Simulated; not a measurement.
# S4Nb2Na2, PBE: a self-consistent calculation at fixed positions

Program: an electronic-structure code (development build), plane waves with its own PAW datasets. The cell is strained, with displaced atoms. It was generated, and needn't be a real material.

## Input

Lengths are in Å, energies in eV and positions fractional. Keys for the starting density, mixing and convergence are left out.

```yaml
crystal:
  lattice:
    - [1.719107, 2.91499, -0.012395]
    - [-1.682463, 2.893834, -0.00754]
    - [-0.02094, -0.049649, 14.521508]
  atoms:
    - { symbol: S, position: [0.354654, 0.408116, 0.14913] }
    - { symbol: S, position: [0.70377, 0.647008, 0.647492] }
    - { symbol: S, position: [0.364357, 0.262391, 0.364161] }
    - { symbol: S, position: [0.669985, 0.698133, 0.862151] }
    - { symbol: Nb, position: [0.05967, 0.051003, 0.24135] }
    - { symbol: Nb, position: [0.121929, 0.950388, 0.738966] }
    - { symbol: Na, position: [0.958336, 0.978368, 0.995852] }
    - { symbol: Na, position: [0.984702, 0.976381, 0.490887] }
kpoints:
  mp_grid: { grid: [6, 6, 2], shift: [0.0, 0.0, 0.0] }
magnetization:
  spin_polarized: false
scf:
  occupations: { method: fermi_dirac }
  lower_state_search: "off"
hamiltonian:
  pseudopotentials: { kind: paw }
  xc: pbe
basis:
  ecutwfc: 420
```

## Result

- Free energy: -15692.9577 eV per cell, -1961.6197 eV per atom (its zero depends on the PAW datasets)
- Energy extrapolated to zero smearing: -15692.9467 eV per cell
- Valence electrons: 68
- k-points at the start of the run: 40
- Spin: not polarised

Electrons near each atom are the smooth valence density's integral over a sphere (radii in Å: S 1.32, Nb 1.40, Na 1.40). The spheres may overlap, only waves up to 11 Å⁻¹ are summed, and the values aren't ionic charges.

| Atom | Electrons |
|---|---|
| S 1 | 5.73 |
| S 2 | 5.76 |
| S 3 | 5.48 |
| S 4 | 5.43 |
| Nb 5 | 11.62 |
| Nb 6 | 11.62 |
| Na 7 | 8.37 |
| Na 8 | 8.39 |

Long-wave Fourier components of the smooth valence density, as the integral over the cell of the density times exp(-iG·r), in electrons:

| h k l | d, Å | Re | Im |
|---|---|---|---|
| 0 0 1 | 14.521 | -0.28 | -0.27 |
| 0 0 2 | 7.261 | -10.7 | -1.04 |
| 0 0 3 | 4.840 | 0.37 | -0.65 |
| 0 0 4 | 3.630 | 17.2 | 8.22 |
| 1 0 0 | 2.951 | 18.7 | -3.94 |
| 0 1 0 | 2.919 | 20.9 | 2.34 |
| 0 0 5 | 2.904 | 0.01 | -1.20 |
| 1 1 0 | 2.904 | 18.6 | -2.47 |
| 1 0 -1 | 2.896 | 4.09 | 1.95 |
| 1 0 1 | 2.889 | -4.79 | 0.61 |
| 0 1 -1 | 2.862 | 9.36 | 0.95 |
| 0 1 1 | 2.861 | -10.9 | 0.62 |
| 1 1 -1 | 2.852 | -4.25 | 1.84 |
| 1 1 1 | 2.844 | 5.47 | 0.67 |

This state isn't known to be the ground state.
